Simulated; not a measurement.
# Sr3Cd2, a composed functional: a self-consistent calculation at fixed positions

Program: an electronic-structure code (development build), plane waves with its own PAW datasets. The cell is a known structure type with other elements put in, at an estimated volume. It was generated, and needn't be a real material.

## Input

Lengths are in Å, energies in eV and positions fractional. Keys for the starting density, mixing and convergence are left out.

```yaml
crystal:
  lattice:
    - [8.796869, 0.0, 0.0]
    - [0.0, 7.297148, 0.0]
    - [0.0, 0.0, 5.931731]
  atoms:
    - { symbol: Sr, position: [0.5, 0.0, 0.0] }
    - { symbol: Cd, position: [0.5, 0.5, 0.5] }
    - { symbol: Sr, position: [0.0, 0.0, 0.5] }
    - { symbol: Cd, position: [0.5, 0.0, 0.5] }
    - { symbol: Sr, position: [0.0, 0.0, 0.0] }
kpoints:
  mp_grid: { grid: [2, 3, 3], shift: [0.5, 0.0, 0.5] }
magnetization:
  spin_polarized: false
scf:
  occupations: { method: fermi_dirac }
  lower_state_search: "off"
hamiltonian:
  pseudopotentials: { kind: paw }
  xc: { exchange: { rpbe: 0.53, rpw86: 0.47 }, correlation: vwn5 }
basis:
  ecutwfc: 420
```

## Result

- Free energy: -27495.8663 eV per cell, -5499.1733 eV per atom (its zero depends on the PAW datasets)
- Energy extrapolated to zero smearing: -27495.7011 eV per cell
- Valence electrons: 70
- k-points at the start of the run: 4
- Spin: not polarised

Electrons near each atom are the smooth valence density's integral over a sphere (radii in Å: Sr 1.40, Cd 1.40). The spheres may overlap, only waves up to 11 Å⁻¹ are summed, and the values aren't ionic charges.

| Atom | Electrons |
|---|---|
| Sr 1 | 8.00 |
| Cd 2 | 18.60 |
| Sr 3 | 8.14 |
| Cd 4 | 18.75 |
| Sr 5 | 8.15 |

Long-wave Fourier components of the smooth valence density, as its integral over the cell times exp(-iG·r), in electrons:

| h k l | d, Å | Re | Im |
|---|---|---|---|
| 1 0 0 | 8.797 | -29.2 | 0.00 |
| 0 1 0 | 7.297 | 25.3 | 0.00 |
| 0 0 1 | 5.932 | -28.2 | 0.00 |
| 1 1 0 | 5.616 | 7.66 | 0.00 |
| 1 -1 0 | 5.616 | 7.66 | 0.00 |
| 1 0 1 | 4.918 | 27.3 | 0.00 |
| 1 0 -1 | 4.918 | 27.3 | 0.00 |
| 0 1 1 | 4.603 | 6.63 | 0.00 |
| 0 1 -1 | 4.603 | 6.63 | 0.00 |
| 2 0 0 | 4.398 | 52.0 | 0.00 |
| 1 1 1 | 4.078 | -6.08 | 0.00 |
| 1 1 -1 | 4.078 | -6.08 | 0.00 |
| 1 -1 1 | 4.078 | -6.08 | 0.00 |
| 1 -1 -1 | 4.078 | -6.08 | 0.00 |

This state isn't known to be the ground state.
